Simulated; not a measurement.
# Pt3N3As3, PBE: a self-consistent calculation at fixed positions

Program: an electronic-structure code (development build), plane waves with its own PAW datasets. The cell is a known structure type with other elements put in, then strained and with its atoms displaced. It was generated, and needn't be a real material.

## Input

Lengths are in Å, energies in eV and positions fractional. Keys for the starting density, mixing and convergence are left out.

```yaml
crystal:
  lattice:
    - [6.199816, -0.021135, 0.008499]
    - [-3.118212, 5.482156, -0.023098]
    - [0.00495, -0.012676, 3.691769]
  atoms:
    - { symbol: Pt, position: [0.295912, 0.040517, 0.005123] }
    - { symbol: Pt, position: [0.74611, 0.739436, 0.969599] }
    - { symbol: Pt, position: [0.966233, 0.244629, 0.033411] }
    - { symbol: "N", position: [0.582974, 0.995169, 0.502028] }
    - { symbol: "N", position: [0.435744, 0.438766, 0.501876] }
    - { symbol: "N", position: [0.028761, 0.56847, 0.482727] }
    - { symbol: As, position: [0.014369, 0.01205, 0.517896] }
    - { symbol: As, position: [0.348819, 0.671846, 0.043405] }
    - { symbol: As, position: [0.666113, 0.341739, 0.996586] }
kpoints:
  mp_grid: { grid: [4, 4, 5], shift: [0.0, 0.5, 0.0] }
magnetization:
  spin_polarized: false
scf:
  occupations: { method: fermi_dirac }
  lower_state_search: "off"
hamiltonian:
  pseudopotentials: { kind: paw }
  xc: pbe
basis:
  ecutwfc: 420
```

## Result

- Free energy: -53276.3437 eV per cell, -5919.5937 eV per atom (its zero depends on the PAW datasets)
- Energy extrapolated to zero smearing: -53276.2542 eV per cell
- Valence electrons: 114
- k-points at the start of the run: 40
- Spin: not polarised

Electrons near each atom are the smooth valence density's integral over a sphere (radii in Å: Pt 1.40, N 1.02, As 1.40). The spheres may overlap, only waves up to 11 Å⁻¹ are summed, and the values aren't ionic charges.

| Atom | Electrons |
|---|---|
| Pt 1 | 17.34 |
| Pt 2 | 17.29 |
| Pt 3 | 17.25 |
| N 4 | 4.37 |
| N 5 | 4.38 |
| N 6 | 4.36 |
| As 7 | 14.50 |
| As 8 | 14.10 |
| As 9 | 14.80 |

Long-wave Fourier components of the smooth valence density, as its integral over the cell times exp(-iG·r), in electrons:

| h k l | d, Å | Re | Im |
|---|---|---|---|
| 0 1 0 | 5.471 | 10.3 | -3.96 |
| 1 -1 0 | 5.410 | 9.68 | 0.28 |
| 1 0 0 | 5.379 | 5.42 | 2.99 |
| 0 0 1 | 3.692 | 36.9 | -2.44 |
| 1 -2 0 | 3.153 | 17.4 | -17.2 |
| 1 1 0 | 3.135 | 12.7 | -19.0 |
| 2 -1 0 | 3.100 | 10.8 | 18.3 |
| 0 1 -1 | 3.070 | -5.27 | -4.24 |
| 1 -1 1 | 3.058 | -3.09 | 3.07 |
| 0 1 1 | 3.051 | -8.57 | -0.10 |
| 1 0 -1 | 3.045 | -6.57 | 4.54 |
| 1 0 1 | 3.042 | -15.1 | 4.51 |
| 1 -1 -1 | 3.041 | -12.0 | -7.08 |
| 0 2 0 | 2.736 | -3.65 | -7.53 |

This state isn't known to be the ground state.
